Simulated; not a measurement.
# TbSi2Ag2Zn, PBE: a self-consistent calculation at fixed positions

Program: an electronic-structure code (development build), plane waves with its own PAW datasets. The cell is a crystal's, with a point defect. It was generated, and needn't be a real material.

## Input

Lengths are in Å, energies in eV and positions fractional. Keys for the starting density, mixing and convergence are left out.

```yaml
crystal:
  lattice:
    - [0.014275, 4.428233, 0.026659]
    - [4.27148, 0.014275, -0.005751]
    - [2.150343, 2.186646, -5.614278]
  atoms:
    - { symbol: Tb, position: [0.992695, 0.998436, 0.006508] }
    - { symbol: Si, position: [0.41016, 0.406727, 0.192766] }
    - { symbol: Si, position: [0.590707, 0.603487, 0.793577] }
    - { symbol: Ag, position: [0.73019, 0.251133, 0.493565] }
    - { symbol: Ag, position: [0.242666, 0.775435, 0.51027] }
    - { symbol: Zn, position: [0.161894, 0.23923, 0.552449] }
kpoints:
  mp_grid: { grid: [4, 5, 3], shift: [0.0, 0.0, 0.5] }
magnetization:
  spin_polarized: false
scf:
  occupations: { method: fermi_dirac }
  lower_state_search: "off"
hamiltonian:
  pseudopotentials: { kind: paw }
  xc: pbe
basis:
  ecutwfc: 420
```

## Result

- Free energy: -29706.7368 eV per cell, -4951.1228 eV per atom (its zero depends on the PAW datasets)
- Energy extrapolated to zero smearing: -29706.3162 eV per cell
- Valence electrons: 77
- k-points at the start of the run: 31
- Spin: not polarised

Electrons near each atom are the smooth valence density's integral over a sphere (radii in Å: Tb 1.40, Si 1.40, Ag 1.40, Zn 1.40). The spheres may overlap, only waves up to 11 Å⁻¹ are summed, and the values aren't ionic charges.

| Atom | Electrons |
|---|---|
| Tb 1 | 16.90 |
| Si 2 | 3.76 |
| Si 3 | 3.33 |
| Ag 4 | 18.53 |
| Ag 5 | 18.57 |
| Zn 6 | 13.11 |

Long-wave Fourier components of the smooth valence density, as its integral over the cell times exp(-iG·r), in electrons:

| h k l | d, Å | Re | Im |
|---|---|---|---|
| 0 0 1 | 5.624 | -25.6 | 3.29 |
| 1 0 0 | 4.137 | 14.7 | -7.78 |
| 1 0 1 | 4.103 | 11.6 | 9.68 |
| 0 1 1 | 3.997 | 9.47 | 9.26 |
| 0 1 0 | 3.990 | 13.7 | -9.61 |
| 1 1 1 | 3.084 | -2.98 | 2.94 |
| 1 -1 0 | 3.064 | -3.61 | 0.19 |
| 1 0 -1 | 2.879 | 4.96 | 6.10 |
| 1 0 2 | 2.844 | 7.45 | -8.60 |
| 0 1 2 | 2.822 | 11.4 | -7.93 |
| 0 1 -1 | 2.814 | 7.81 | 7.97 |
| 0 0 2 | 2.812 | 39.9 | -6.53 |
| 1 1 0 | 2.712 | 28.0 | -4.01 |
| 1 -1 -1 | 2.703 | 28.5 | -0.79 |

This state isn't known to be the ground state.
